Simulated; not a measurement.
# Co6Mn2, a composed functional: a self-consistent calculation at fixed positions

Program: an electronic-structure code (development build), plane waves with its own PAW datasets. The cell is a known structure type with other elements put in, then strained and with its atoms displaced. It was generated, and needn't be a real material.

## Input

Lengths are in Å, energies in eV and positions fractional. Keys for the starting density, mixing and convergence are left out.

```yaml
crystal:
  lattice:
    - [5.113352, -0.007179, -0.00543]
    - [-0.005978, 4.244125, 0.012844]
    - [-0.004845, 0.013763, 4.522527]
  atoms:
    - { symbol: Co, position: [0.287767, 0.994539, 0.876853] }
    - { symbol: Co, position: [0.775924, 0.031851, 0.806505] }
    - { symbol: Co, position: [0.75084, 0.482786, 0.168801] }
    - { symbol: Co, position: [0.26152, 0.459547, 0.13887] }
    - { symbol: Mn, position: [0.980062, 0.995679, 0.330032] }
    - { symbol: Mn, position: [0.499162, 0.45051, 0.644167] }
    - { symbol: Co, position: [0.015417, 0.509149, 0.656936] }
    - { symbol: Co, position: [0.476386, 0.942398, 0.265887] }
kpoints:
  mp_grid: { grid: [4, 4, 4], shift: [0.5, 0.5, 0.5] }
magnetization:
  spin_polarized: false
scf:
  occupations: { method: gaussian, width: 0.0103 }
  lower_state_search: "off"
hamiltonian:
  pseudopotentials: { kind: paw }
  xc: { exchange: rpw86, correlation: pbe }
basis:
  ecutwfc: 420
```

## Result

- Free energy: -38757.2933 eV per cell, -4844.6617 eV per atom (its zero depends on the PAW datasets)
- Energy extrapolated to zero smearing: -38757.2925 eV per cell
- Valence electrons: 132
- k-points at the start of the run: 32
- Spin: not polarised

Electrons near each atom are the smooth valence density's integral over a sphere (radii in Å: Co 1.39, Mn 1.40). The spheres may overlap, only waves up to 11 Å⁻¹ are summed, and the values aren't ionic charges.

| Atom | Electrons |
|---|---|
| Co 1 | 17.12 |
| Co 2 | 16.77 |
| Co 3 | 16.77 |
| Co 4 | 16.91 |
| Mn 5 | 14.66 |
| Mn 6 | 14.58 |
| Co 7 | 16.72 |
| Co 8 | 17.08 |

Long-wave Fourier components of the smooth valence density, as its integral over the cell times exp(-iG·r), in electrons:

| h k l | d, Å | Re | Im |
|---|---|---|---|
| 1 0 0 | 5.113 | -2.12 | -1.88 |
| 0 0 1 | 4.522 | 8.89 | -3.53 |
| 0 1 0 | 4.244 | -0.09 | -5.08 |
| 1 0 -1 | 3.391 | -5.11 | -12.7 |
| 1 0 1 | 3.384 | -8.01 | -0.21 |
| 1 -1 0 | 3.270 | -5.95 | 0.94 |
| 1 1 0 | 3.261 | -2.26 | -0.06 |
| 0 1 1 | 3.104 | 11.5 | -0.80 |
| 0 1 -1 | 3.085 | 1.20 | -3.82 |
| 1 -1 -1 | 2.658 | -3.61 | 2.13 |
| 1 1 1 | 2.649 | -15.7 | -3.44 |
| 1 -1 1 | 2.642 | -2.78 | -5.61 |
| 1 1 -1 | 2.641 | 8.15 | -7.86 |
| 2 0 0 | 2.557 | -3.41 | 14.3 |

This state isn't known to be the ground state.
